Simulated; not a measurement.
# Zr2W4, a composed functional: a self-consistent calculation at fixed positions

Program: an electronic-structure code (development build), plane waves with its own PAW datasets. The cell is strained, with displaced atoms. It was generated, and needn't be a real material.

## Input

Lengths are in Å, energies in eV and positions fractional. Keys for the starting density, mixing and convergence are left out.

```yaml
crystal:
  lattice:
    - [-0.001753, 3.898206, 3.908561]
    - [3.901005, -0.003272, 3.910081]
    - [3.896777, 3.895497, 0.000956]
  atoms:
    - { symbol: Zr, position: [0.025329, 0.003049, 0.988273] }
    - { symbol: Zr, position: [0.28855, 0.256717, 0.209956] }
    - { symbol: W, position: [0.669764, 0.614079, 0.605957] }
    - { symbol: W, position: [0.098113, 0.650621, 0.636759] }
    - { symbol: W, position: [0.679098, 0.619492, 0.098899] }
    - { symbol: W, position: [0.618244, 0.0984, 0.645872] }
kpoints:
  mp_grid: { grid: [4, 4, 4], shift: [0.5, 0.0, 0.0] }
magnetization:
  spin_polarized: false
scf:
  occupations: { method: fermi_dirac }
  lower_state_search: "off"
hamiltonian:
  pseudopotentials: { kind: paw }
  xc: { exchange: r2scan, correlation: pbe }
basis:
  ecutwfc: 500
```

## Result

- Free energy: -49968.5273 eV per cell, -8328.0879 eV per atom (its zero depends on the PAW datasets)
- Energy extrapolated to zero smearing: -49968.4825 eV per cell
- Valence electrons: 80
- k-points at the start of the run: 32
- Spin: not polarised

Electrons near each atom are the smooth valence density's integral over a sphere (radii in Å: Zr 1.40, W 1.40). The spheres may overlap, only waves up to 11 Å⁻¹ are summed, and the values aren't ionic charges.

| Atom | Electrons |
|---|---|
| Zr 1 | 9.85 |
| Zr 2 | 9.83 |
| W 3 | 12.49 |
| W 4 | 12.64 |
| W 5 | 12.60 |
| W 6 | 12.54 |

Long-wave Fourier components of the smooth valence density, as its integral over the cell times exp(-iG·r), in electrons:

| h k l | d, Å | Re | Im |
|---|---|---|---|
| 0 1 0 | 4.510 | -4.86 | 7.64 |
| 1 0 0 | 4.507 | -2.27 | 9.87 |
| 1 1 1 | 4.505 | -6.11 | -6.70 |
| 0 0 1 | 4.503 | -2.18 | 8.85 |
| 1 1 0 | 3.909 | -6.76 | 1.25 |
| 0 1 1 | 3.900 | -2.51 | -0.94 |
| 1 0 1 | 3.898 | -1.64 | -0.73 |
| 1 2 1 | 2.762 | 10.5 | -4.69 |
| 0 1 -1 | 2.760 | 10.6 | -4.00 |
| 2 1 1 | 2.760 | 9.82 | -3.43 |
| 1 0 -1 | 2.760 | 10.1 | -3.61 |
| 1 -1 0 | 2.759 | 9.92 | -7.78 |
| 1 1 2 | 2.755 | 10.3 | -0.64 |
| 1 2 0 | 2.357 | 12.0 | 10.4 |

This state isn't known to be the ground state.
